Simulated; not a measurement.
# Hg4O8, PBE: a self-consistent calculation at fixed positions

Program: an electronic-structure code (development build), plane waves with its own PAW datasets. The cell is strained, with displaced atoms. It was generated, and needn't be a real material.

## Input

Lengths are in Å, energies in eV and positions fractional. Keys for the starting density, mixing and convergence are left out.

```yaml
crystal:
  lattice:
    - [6.113909, -0.154029, 0.09321]
    - [-0.152256, 6.295329, 0.080829]
    - [0.073587, 0.064556, 4.715837]
  atoms:
    - { symbol: Hg, position: [0.012707, 0.002512, 0.997061] }
    - { symbol: Hg, position: [0.51443, 0.001615, 0.48827] }
    - { symbol: Hg, position: [0.505748, 0.504464, 0.992666] }
    - { symbol: Hg, position: [0.996074, 0.506129, 0.507137] }
    - { symbol: O, position: [0.064482, 0.065392, 0.398499] }
    - { symbol: O, position: [0.442487, 0.931517, 0.90247] }
    - { symbol: O, position: [0.575385, 0.439084, 0.581528] }
    - { symbol: O, position: [0.930913, 0.554714, 0.111068] }
    - { symbol: O, position: [0.922038, 0.926095, 0.629477] }
    - { symbol: O, position: [0.57856, 0.060976, 0.108488] }
    - { symbol: O, position: [0.440298, 0.56392, 0.405958] }
    - { symbol: O, position: [0.067669, 0.431034, 0.92068] }
kpoints:
  mp_grid: { grid: [3, 3, 4], shift: [0.5, 0.5, 0.0] }
magnetization:
  spin_polarized: false
scf:
  occupations: { method: fermi_dirac }
  lower_state_search: "off"
hamiltonian:
  pseudopotentials: { kind: paw }
  xc: pbe
basis:
  ecutwfc: 420
```

## Result

- Free energy: -59771.5637 eV per cell, -4980.9636 eV per atom (its zero depends on the PAW datasets)
- Energy extrapolated to zero smearing: -59771.5618 eV per cell
- Valence electrons: 128
- k-points at the start of the run: 19
- Spin: not polarised

Electrons near each atom are the smooth valence density's integral over a sphere (radii in Å: Hg 1.40, O 0.95). The spheres may overlap, only waves up to 11 Å⁻¹ are summed, and the values aren't ionic charges.

| Atom | Electrons |
|---|---|
| Hg 1 | 18.88 |
| Hg 2 | 18.93 |
| Hg 3 | 18.67 |
| Hg 4 | 18.75 |
| O 5 | 5.55 |
| O 6 | 5.59 |
| O 7 | 5.69 |
| O 8 | 5.69 |
| O 9 | 5.59 |
| O 10 | 5.69 |
| O 11 | 5.69 |
| O 12 | 5.63 |

Long-wave Fourier components of the smooth valence density, as its integral over the cell times exp(-iG·r), in electrons:

| h k l | d, Å | Re | Im |
|---|---|---|---|
| 0 1 0 | 6.288 | -0.26 | 0.86 |
| 1 0 0 | 6.106 | -0.05 | 2.88 |
| 0 0 1 | 4.713 | 0.29 | -0.25 |
| 1 -1 0 | 4.494 | 0.11 | 0.23 |
| 1 1 0 | 4.275 | -0.41 | -1.06 |
| 0 1 1 | 3.822 | -0.30 | -1.25 |
| 1 0 1 | 3.790 | 0.99 | -1.05 |
| 0 1 -1 | 3.722 | 1.98 | 0.35 |
| 1 0 -1 | 3.675 | 1.17 | -4.05 |
| 1 -1 1 | 3.258 | 28.6 | 2.67 |
| 1 -1 -1 | 3.247 | 28.6 | -2.10 |
| 1 1 1 | 3.233 | 27.9 | -1.63 |
| 0 2 0 | 3.144 | 75.8 | -1.36 |
| 1 1 -1 | 3.103 | 28.1 | -4.80 |

This state isn't known to be the ground state.
